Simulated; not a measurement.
# Cd2Cu2F8, PBE: a self-consistent calculation at fixed positions

Program: an electronic-structure code (development build), plane waves with its own PAW datasets. The cell matches entry 4030528 of the Crystallography Open Database, at 1.042 times its volume per atom.

## Input

Lengths are in Å, energies in eV and positions fractional. Keys for the starting density, mixing and convergence are left out.

```yaml
crystal:
  lattice:
    - [0.0, 5.400736, 0.0]
    - [5.400736, 0.0, 0.0]
    - [2.700368, 2.700368, -5.230442]
  atoms:
    - { symbol: Cd, position: [0.25, 0.25, 0.5] }
    - { symbol: Cd, position: [0.75, 0.75, 0.5] }
    - { symbol: Cu, position: [0.5, 0.0, 0.0] }
    - { symbol: Cu, position: [0.0, 0.5, 0.0] }
    - { symbol: F, position: [0.8101, 0.3101, 0.746] }
    - { symbol: F, position: [0.3101, 0.4439, 0.746] }
    - { symbol: F, position: [0.4439, 0.9439, 0.746] }
    - { symbol: F, position: [0.9439, 0.8101, 0.746] }
    - { symbol: F, position: [0.6899, 0.5561, 0.254] }
    - { symbol: F, position: [0.1899, 0.6899, 0.254] }
    - { symbol: F, position: [0.0561, 0.1899, 0.254] }
    - { symbol: F, position: [0.5561, 0.0561, 0.254] }
kpoints:
  mp_grid: { grid: [4, 4, 4], shift: [0.0, 0.0, 0.0] }
magnetization:
  spin_polarized: false
scf:
  occupations: { method: fermi_dirac }
  lower_state_search: "off"
hamiltonian:
  pseudopotentials: { kind: paw }
  xc: pbe
basis:
  ecutwfc: 420
```

## Result

- Free energy: -36225.6511 eV per cell, -3018.8043 eV per atom (its zero depends on the PAW datasets)
- Energy extrapolated to zero smearing: -36225.5257 eV per cell
- Valence electrons: 134
- k-points at the start of the run: 13
- Spin: not polarised

Electrons near each atom are the smooth valence density's integral over a sphere (radii in Å: Cd 1.40, Cu 1.40, F 0.96). The spheres may overlap, only waves up to 11 Å⁻¹ are summed, and the values aren't ionic charges.

| Atom | Electrons |
|---|---|
| Cd 1 | 18.51 |
| Cd 2 | 18.51 |
| Cu 3 | 18.79 |
| Cu 4 | 18.79 |
| F 5 | 6.69 |
| F 6 | 6.69 |
| F 7 | 6.69 |
| F 8 | 6.69 |
| F 9 | 6.69 |
| F 10 | 6.69 |
| F 11 | 6.69 |
| F 12 | 6.69 |

Long-wave Fourier components of the smooth valence density, as its integral over the cell times exp(-iG·r), in electrons:

| h k l | d, Å | Re | Im |
|---|---|---|---|
| 0 0 1 | 5.230 | -1.49 | 0.00 |
| 1 1 1 | 3.819 | -9.02 | 0.00 |
| 1 -1 0 | 3.819 | -9.02 | 0.00 |
| 1 1 0 | 3.084 | -56.3 | 0.00 |
| 1 1 2 | 3.084 | -56.3 | 0.00 |
| 1 -1 1 | 3.084 | -56.3 | 0.00 |
| 1 -1 -1 | 3.084 | -56.3 | 0.00 |
| 0 2 1 | 2.700 | 24.9 | 0.00 |
| 2 0 1 | 2.700 | 24.9 | 0.00 |
| 0 0 2 | 2.615 | 11.2 | 0.00 |
| 0 2 0 | 2.400 | 3.60 | 0.00 |
| 0 2 2 | 2.400 | 3.60 | 0.00 |
| 2 0 0 | 2.400 | 3.60 | 0.00 |
| 2 0 2 | 2.400 | 3.60 | 0.00 |

This state isn't known to be the ground state.
